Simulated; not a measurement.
# NaMnSe2, r2SCANh: a self-consistent calculation at fixed positions

Program: an electronic-structure code (development build), plane waves with its own PAW datasets. The cell is a known structure type with other elements put in, then strained and with its atoms displaced. It was generated, and needn't be a real material.

## Input

Lengths are in Å, energies in eV and positions fractional. Keys for the starting density, mixing and convergence are left out.

```yaml
crystal:
  lattice:
    - [1.774116, 3.190484, 0.010618]
    - [-1.921789, 3.275743, 0.038287]
    - [-0.001177, -2.103975, 6.782225]
  atoms:
    - { symbol: Na, position: [0.495366, 0.483001, 0.425548] }
    - { symbol: Mn, position: [0.951166, 0.007925, 0.993134] }
    - { symbol: Se, position: [0.252554, 0.255224, 0.848709] }
    - { symbol: Se, position: [0.775678, 0.614274, 0.184722] }
kpoints:
  mp_grid: { grid: [4, 3, 2], shift: [0, 0, 0] }
magnetization:
  spin_polarized: false
scf:
  occupations: { method: fermi_dirac }
hamiltonian:
  pseudopotentials: { kind: paw }
  xc: r2scanh
basis:
  ecutwfc: 500
```

## Result

The hybrid ran on the mesh above. Its free energy and density were then corrected to a 6×6×3 mesh, by adding the change that an r2SCAN run showed between the two meshes.

- Free energy: -16347.6313 eV per cell, -4086.9078 eV per atom (its zero depends on the PAW datasets)
- Valence electrons: 56
- k-points at the start of the run: 14
- Spin: not polarised

Electrons near each atom are the smooth valence density's integral over a sphere (radii in Å: Na 1.40, Mn 1.40, Se 1.40). The spheres may overlap, only waves up to 11 Å⁻¹ are summed, and the values aren't ionic charges.

| Atom | Electrons |
|---|---|
| Na 1 | 8.41 |
| Mn 2 | 14.92 |
| Se 3 | 15.32 |
| Se 4 | 15.35 |

Long-wave Fourier components of the smooth valence density, as its integral over the cell times exp(-iG·r), in electrons:

| h k l | d, Å | Re | Im |
|---|---|---|---|
| 0 0 1 | 6.797 | 20.9 | -4.68 |
| 0 0 2 | 3.399 | 3.21 | 9.14 |
| 0 1 0 | 3.240 | -5.00 | -5.14 |
| 1 1 -1 | 3.183 | 1.16 | 3.13 |
| 1 0 0 | 3.106 | 5.05 | 2.95 |
| 0 1 -1 | 3.097 | -2.52 | -14.4 |
| 1 1 0 | 3.092 | -2.84 | -2.94 |
| 1 0 -1 | 3.009 | -2.14 | -0.36 |
| 0 1 1 | 2.779 | 26.7 | 7.00 |
| 1 1 -2 | 2.711 | 27.8 | 5.21 |
| 1 0 1 | 2.670 | 32.5 | 2.86 |
| 1 1 1 | 2.550 | -10.9 | -3.97 |
| 0 1 -2 | 2.527 | -3.66 | -2.98 |
| 1 0 -2 | 2.497 | -11.7 | 4.80 |

This state isn't known to be the ground state.
